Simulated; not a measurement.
# Sn6Ti10, PBE: a self-consistent calculation at fixed positions

Program: an electronic-structure code (development build), plane waves with its own PAW datasets. The cell is strained, with displaced atoms. It was generated, and needn't be a real material.

## Input

Lengths are in Å, energies in eV and positions fractional. Keys for the starting density, mixing and convergence are left out.

```yaml
crystal:
  lattice:
    - [8.223007, -0.00958, 0.010363]
    - [-4.1198, 7.107444, -0.01077]
    - [0.007022, -0.004373, 5.587386]
  atoms:
    - { symbol: Sn, position: [0.59349, 0.988059, 0.233263] }
    - { symbol: Sn, position: [0.609973, 0.596298, 0.746531] }
    - { symbol: Sn, position: [0.999125, 0.592755, 0.243424] }
    - { symbol: Sn, position: [0.40936, 0.014978, 0.758745] }
    - { symbol: Sn, position: [0.400229, 0.40266, 0.288731] }
    - { symbol: Sn, position: [0.001333, 0.409098, 0.749498] }
    - { symbol: Ti, position: [0.340547, 0.681214, 0.034212] }
    - { symbol: Ti, position: [0.688456, 0.352748, 0.496155] }
    - { symbol: Ti, position: [0.664243, 0.342768, 0.022818] }
    - { symbol: Ti, position: [0.308001, 0.661666, 0.511155] }
    - { symbol: Ti, position: [0.233873, 0.997949, 0.260526] }
    - { symbol: Ti, position: [0.220108, 0.233741, 0.752958] }
    - { symbol: Ti, position: [0.000825, 0.240785, 0.227637] }
    - { symbol: Ti, position: [0.782579, 0.007817, 0.736027] }
    - { symbol: Ti, position: [0.785401, 0.767918, 0.252632] }
    - { symbol: Ti, position: [0.005316, 0.762319, 0.742005] }
kpoints:
  mp_grid: { grid: [3, 3, 3], shift: [0.0, 0.5, 0.5] }
magnetization:
  spin_polarized: false
scf:
  occupations: { method: fermi_dirac }
  lower_state_search: "off"
hamiltonian:
  pseudopotentials: { kind: paw }
  xc: pbe
basis:
  ecutwfc: 420
```

## Result

- Free energy: -61146.2381 eV per cell, -3821.6399 eV per atom (its zero depends on the PAW datasets)
- Energy extrapolated to zero smearing: -61145.9701 eV per cell
- Valence electrons: 204
- k-points at the start of the run: 14
- Spin: not polarised

Electrons near each atom are the smooth valence density's integral over a sphere (radii in Å: Sn 1.40, Ti 1.40). The spheres may overlap, only waves up to 11 Å⁻¹ are summed, and the values aren't ionic charges.

| Atom | Electrons |
|---|---|
| Sn 1 | 12.48 |
| Sn 2 | 12.45 |
| Sn 3 | 12.61 |
| Sn 4 | 12.44 |
| Sn 5 | 12.47 |
| Sn 6 | 12.55 |
| Ti 7 | 10.92 |
| Ti 8 | 10.95 |
| Ti 9 | 10.92 |
| Ti 10 | 10.92 |
| Ti 11 | 10.59 |
| Ti 12 | 10.60 |
| Ti 13 | 10.61 |
| Ti 14 | 10.57 |
| Ti 15 | 10.60 |
| Ti 16 | 10.64 |

Long-wave Fourier components of the smooth valence density, as its integral over the cell times exp(-iG·r), in electrons:

| h k l | d, Å | Re | Im |
|---|---|---|---|
| 1 -1 0 | 7.124 | -13.0 | -2.68 |
| 1 0 0 | 7.109 | -5.69 | 0.20 |
| 0 1 0 | 7.103 | -13.9 | 0.75 |
| 0 0 1 | 5.587 | -1.71 | -2.71 |
| 1 -1 1 | 4.403 | -2.65 | 3.67 |
| 1 0 1 | 4.396 | -1.62 | 3.83 |
| 0 1 -1 | 4.395 | 1.89 | -1.43 |
| 1 -1 -1 | 4.390 | -3.47 | -0.41 |
| 1 0 -1 | 4.390 | -0.33 | -0.91 |
| 0 1 1 | 4.388 | 5.84 | 0.75 |
| 2 -1 0 | 4.112 | -1.37 | 4.26 |
| 1 -2 0 | 4.107 | -4.38 | 4.89 |
| 1 1 0 | 4.099 | -5.87 | -1.85 |
| 2 -2 0 | 3.562 | -0.57 | -2.00 |

This state isn't known to be the ground state.
